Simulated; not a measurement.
# BiK2S4, r2SCAN: a self-consistent calculation at fixed positions

Program: an electronic-structure code (development build), plane waves with its own PAW datasets. The cell is a crystal's, with a point defect. It was generated, and needn't be a real material.

## Input

Lengths are in Å, energies in eV and positions fractional. Keys for the starting density, mixing and convergence are left out.

```yaml
crystal:
  lattice:
    - [6.452726, 3.727559, -0.033921]
    - [-2.064024, 3.57707, 0.050095]
    - [-0.118361, -2.349887, 7.739248]
  atoms:
    - { symbol: Bi, position: [0.977685, 0.031862, 0.01985] }
    - { symbol: K, position: [0.218785, 0.755046, 0.506393] }
    - { symbol: K, position: [0.767867, 0.245276, 0.497964] }
    - { symbol: S, position: [0.366491, 0.105389, 0.211697] }
    - { symbol: S, position: [0.839002, 0.606362, 0.196658] }
    - { symbol: S, position: [0.128265, 0.354874, 0.776924] }
    - { symbol: S, position: [0.610689, 0.878048, 0.784202] }
kpoints:
  mp_grid: { grid: [3, 5, 3], shift: [0.0, 0.5, 0.0] }
magnetization:
  spin_polarized: false
scf:
  occupations: { method: fermi_dirac }
  lower_state_search: "off"
hamiltonian:
  pseudopotentials: { kind: paw }
  xc: r2scan
total_charge: -1
basis:
  ecutwfc: 500
```

## Result

- Free energy: -19117.8958 eV per cell, -2731.1280 eV per atom (its zero depends on the PAW datasets)
- Energy extrapolated to zero smearing: -19117.7233 eV per cell
- Valence electrons: 58
- k-points at the start of the run: 23
- Spin: not polarised

Electrons near each atom are the smooth valence density's integral over a sphere (radii in Å: Bi 1.40, K 1.40, S 1.32). The spheres may overlap, only waves up to 11 Å⁻¹ are summed, and the values aren't ionic charges.

| Atom | Electrons |
|---|---|
| Bi 1 | 12.54 |
| K 2 | 7.85 |
| K 3 | 7.84 |
| S 4 | 5.03 |
| S 5 | 5.24 |
| S 6 | 5.16 |
| S 7 | 5.03 |

Long-wave Fourier components of the smooth valence density, as its integral over the cell times exp(-iG·r), in electrons:

| h k l | d, Å | Re | Im |
|---|---|---|---|
| 0 0 1 | 7.757 | 2.48 | -1.10 |
| 1 0 0 | 7.348 | 14.1 | 1.97 |
| 1 0 -1 | 5.843 | 8.04 | 3.16 |
| 1 0 1 | 4.939 | 10.0 | 1.07 |
| 0 1 0 | 4.014 | 10.5 | -2.34 |
| 0 1 -1 | 3.967 | 9.28 | -0.78 |
| 0 0 2 | 3.878 | 8.32 | -4.00 |
| 1 0 -2 | 3.694 | 11.1 | 4.47 |
| 2 0 0 | 3.674 | -3.56 | 1.32 |
| 1 -1 0 | 3.582 | -2.41 | 2.49 |
| 1 1 -1 | 3.561 | -4.31 | -0.31 |
| 2 0 -1 | 3.558 | 6.03 | 3.00 |
| 1 1 0 | 3.466 | 7.31 | -2.35 |
| 1 -1 1 | 3.424 | 7.35 | 1.63 |

This state isn't known to be the ground state.
